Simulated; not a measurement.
# Li4Be4BO4, PBE: a self-consistent calculation at fixed positions

Program: an electronic-structure code (development build), plane waves with its own PAW datasets. The system is an isolated atom, molecule or cluster in a periodic box.

## Input

Lengths are in Å, energies in eV and positions fractional. Keys for the starting density, mixing and convergence are left out.

```yaml
crystal:
  lattice:
    - [13.312245, 0.0, 0.0]
    - [0.0, 12.899068, 0.0]
    - [0.0, 0.0, 13.062578]
  atoms:
    - { symbol: Li, position: [0.46808033, 0.343845453, 0.339541404] }
    - { symbol: Be, position: [0.333173394, 0.39829692, 0.509423091] }
    - { symbol: B, position: [0.507963462, 0.495318943, 0.465088111] }
    - { symbol: O, position: [0.406987053, 0.497037013, 0.472642558] }
    - { symbol: O, position: [0.542837466, 0.423361924, 0.404950219] }
    - { symbol: Li, position: [0.338564287, 0.566635434, 0.356289348] }
    - { symbol: Be, position: [0.664947251, 0.40236946, 0.387333913] }
    - { symbol: Li, position: [0.339455128, 0.600658276, 0.547011989] }
    - { symbol: Li, position: [0.666826606, 0.609172598, 0.426247775] }
    - { symbol: Be, position: [0.610736946, 0.499946165, 0.634992116] }
    - { symbol: Be, position: [0.533551149, 0.656154547, 0.599299707] }
    - { symbol: O, position: [0.543212254, 0.403559584, 0.660458596] }
    - { symbol: O, position: [0.56417336, 0.547834809, 0.52580296] }
kpoints:
  mp_grid: { grid: [1, 1, 1], shift: [0.0, 0.0, 0.0] }
magnetization:
  spin_polarized: false
scf:
  occupations: { method: gaussian, width: 0.0101 }
  lower_state_search: "off"
hamiltonian:
  pseudopotentials: { kind: paw }
  xc: pbe
basis:
  ecutwfc: 420
```

## Result

- Free energy: -3607.0914 eV per cell, -277.4686 eV per atom (its zero depends on the PAW datasets)
- Energy extrapolated to zero smearing: -3607.0886 eV per cell
- Valence electrons: 47
- k-points at the start of the run: 1
- Spin: not polarised

Electrons near each atom are the smooth valence density's integral over a sphere (radii in Å: Li 1.40, Be 1.31, B 1.15, O 0.95). The spheres may overlap, only waves up to 11 Å⁻¹ are summed, and the values aren't ionic charges.

| Atom | Electrons |
|---|---|
| Li 1 | 3.35 |
| Be 2 | 1.78 |
| B 3 | 6.22 |
| O 4 | 5.97 |
| O 5 | 6.02 |
| Li 6 | 2.55 |
| Be 7 | 1.86 |
| Li 8 | 2.78 |
| Li 9 | 2.47 |
| Be 10 | 2.93 |
| Be 11 | 1.70 |
| O 12 | 5.49 |
| O 13 | 6.04 |

Long-wave Fourier components of the smooth valence density, as its integral over the cell times exp(-iG·r), in electrons:

| h k l | d, Å | Re | Im |
|---|---|---|---|
| 1 0 0 | 13.312 | -37.0 | 1.19 |
| 0 0 1 | 13.063 | -37.0 | -2.02 |
| 0 1 0 | 12.899 | -39.0 | -3.32 |
| 1 0 1 | 9.324 | 27.2 | 0.27 |
| 1 0 -1 | 9.324 | 31.0 | -0.40 |
| 1 1 0 | 9.264 | 32.0 | 2.97 |
| 1 -1 0 | 9.264 | 29.9 | -4.73 |
| 0 1 1 | 9.178 | 30.3 | 2.68 |
| 0 1 -1 | 9.178 | 32.3 | -0.97 |
| 1 1 1 | 7.556 | -22.3 | -1.84 |
| 1 1 -1 | 7.556 | -27.7 | -1.09 |
| 1 -1 1 | 7.556 | -23.9 | 0.91 |
| 1 -1 -1 | 7.556 | -25.2 | 1.86 |
| 2 0 0 | 6.656 | 17.6 | -3.89 |

This state isn't known to be the ground state.
